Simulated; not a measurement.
# O7HCl2Bi4Dy2, r2SCAN +U: a self-consistent calculation at fixed positions

Program: an electronic-structure code (development build), plane waves with its own PAW datasets. The cell is a crystal's, with a point defect. It was generated, and needn't be a real material.

## Input

Lengths are in Å, energies in eV and positions fractional. Keys for the starting density, mixing and convergence are left out.

```yaml
crystal:
  lattice:
    - [7.877359, -0.001866, -0.006028]
    - [-0.000933, 3.943007, -0.006068]
    - [3.931727, -0.014929, 9.059426]
  atoms:
    - { symbol: O, position: [0.317508, 0.98028, 0.841552] }
    - { symbol: O, position: [0.829567, 0.035445, 0.834397] }
    - { symbol: O, position: [0.065263, 0.510814, 0.854708] }
    - { symbol: O, position: [0.562581, 0.507933, 0.856843] }
    - { symbol: O, position: [0.158818, 0.991206, 0.157488] }
    - { symbol: O, position: [0.665271, 0.979837, 0.163063] }
    - { symbol: H, position: [0.41825, 0.511873, 0.162279] }
    - { symbol: O, position: [0.912224, 0.476724, 0.16007] }
    - { symbol: Cl, position: [0.231107, 0.021211, 0.494385] }
    - { symbol: Cl, position: [0.749108, 0.985375, 0.498492] }
    - { symbol: Bi, position: [0.421293, 0.503466, 0.713948] }
    - { symbol: Bi, position: [0.900273, 0.45972, 0.728196] }
    - { symbol: Bi, position: [0.114705, 0.476086, 0.279562] }
    - { symbol: Bi, position: [0.613791, 0.519943, 0.290036] }
    - { symbol: Dy, position: [0.022741, 0.007549, 0.983921], spin: 5.0 }
    - { symbol: Dy, position: [0.495214, 0.027967, 0.995709], spin: -5.0 }
kpoints:
  mp_grid: { grid: [3, 5, 2], shift: [0.0, 0.5, 0.5] }
magnetization:
  spin_polarized: true
scf:
  occupations: { method: fermi_dirac }
hamiltonian:
  pseudopotentials: { kind: paw }
  xc: r2scan
  hubbard:
    sites: [{ species: Dy, l: f, u_eff: 7.3 }]
    projectors: all-electron-ortho-atomic
total_charge: -1
basis:
  ecutwfc: 500
```

## Result

- Free energy: -77042.5095 eV per cell, -4815.1568 eV per atom (its zero depends on the PAW datasets)
- Energy extrapolated to zero smearing: -77042.4375 eV per cell
- Valence electrons: 158
- k-points at the start of the run: 15
- Spin: collinear
- Total spin moment of the cell: about -0.1 μB

Electrons near each atom are the smooth valence density's integral over a sphere (radii in Å: O 0.95, H 0.66, Cl 1.28, Bi 1.40, Dy 1.40). The spheres may overlap, only waves up to 11 Å⁻¹ are summed, and the values aren't ionic charges. The spin moments are the program's own, from other spheres that don't overlap.

| Atom | Electrons | Spin moment, μB |
|---|---|---|
| O 1 | 5.74 | 0.00 |
| O 2 | 5.81 | 0.00 |
| O 3 | 5.75 | -0.01 |
| O 4 | 5.75 | 0.01 |
| O 5 | 5.71 | 0.00 |
| O 6 | 5.67 | 0.00 |
| H 7 | 0.65 | 0.00 |
| O 8 | 5.68 | -0.01 |
| Cl 9 | 6.22 | 0.00 |
| Cl 10 | 6.21 | 0.00 |
| Bi 11 | 12.74 | 0.00 |
| Bi 12 | 12.97 | 0.00 |
| Bi 13 | 12.75 | 0.00 |
| Bi 14 | 12.77 | 0.00 |
| Dy 15 | 17.76 | 4.93 |
| Dy 16 | 17.63 | -4.96 |

Long-wave Fourier components of the smooth valence density, as its integral over the cell times exp(-iG·r), in electrons:

| h k l | d, Å | Re | Im |
|---|---|---|---|
| 0 0 1 | 9.062 | 36.5 | 5.66 |
| 1 0 0 | 7.229 | 4.31 | 0.77 |
| 1 0 1 | 7.221 | 4.18 | -5.01 |
| 1 0 -1 | 4.798 | 2.01 | 0.40 |
| 1 0 2 | 4.790 | -0.13 | -5.73 |
| 0 0 2 | 4.531 | -12.9 | 10.5 |
| 0 1 0 | 3.943 | 3.54 | -5.59 |
| 2 0 1 | 3.939 | -4.71 | 6.35 |
| 0 1 -1 | 3.620 | 25.7 | -1.12 |
| 2 0 0 | 3.614 | 28.5 | -9.04 |
| 0 1 1 | 3.611 | 29.8 | -3.76 |
| 2 0 2 | 3.610 | 21.7 | 0.96 |
| 1 -1 1 | 3.463 | -5.54 | -4.84 |
| 1 1 0 | 3.463 | -1.13 | -8.91 |

This state isn't known to be the ground state. An open f shell has many self-consistent states, and a run often ends in a higher one.
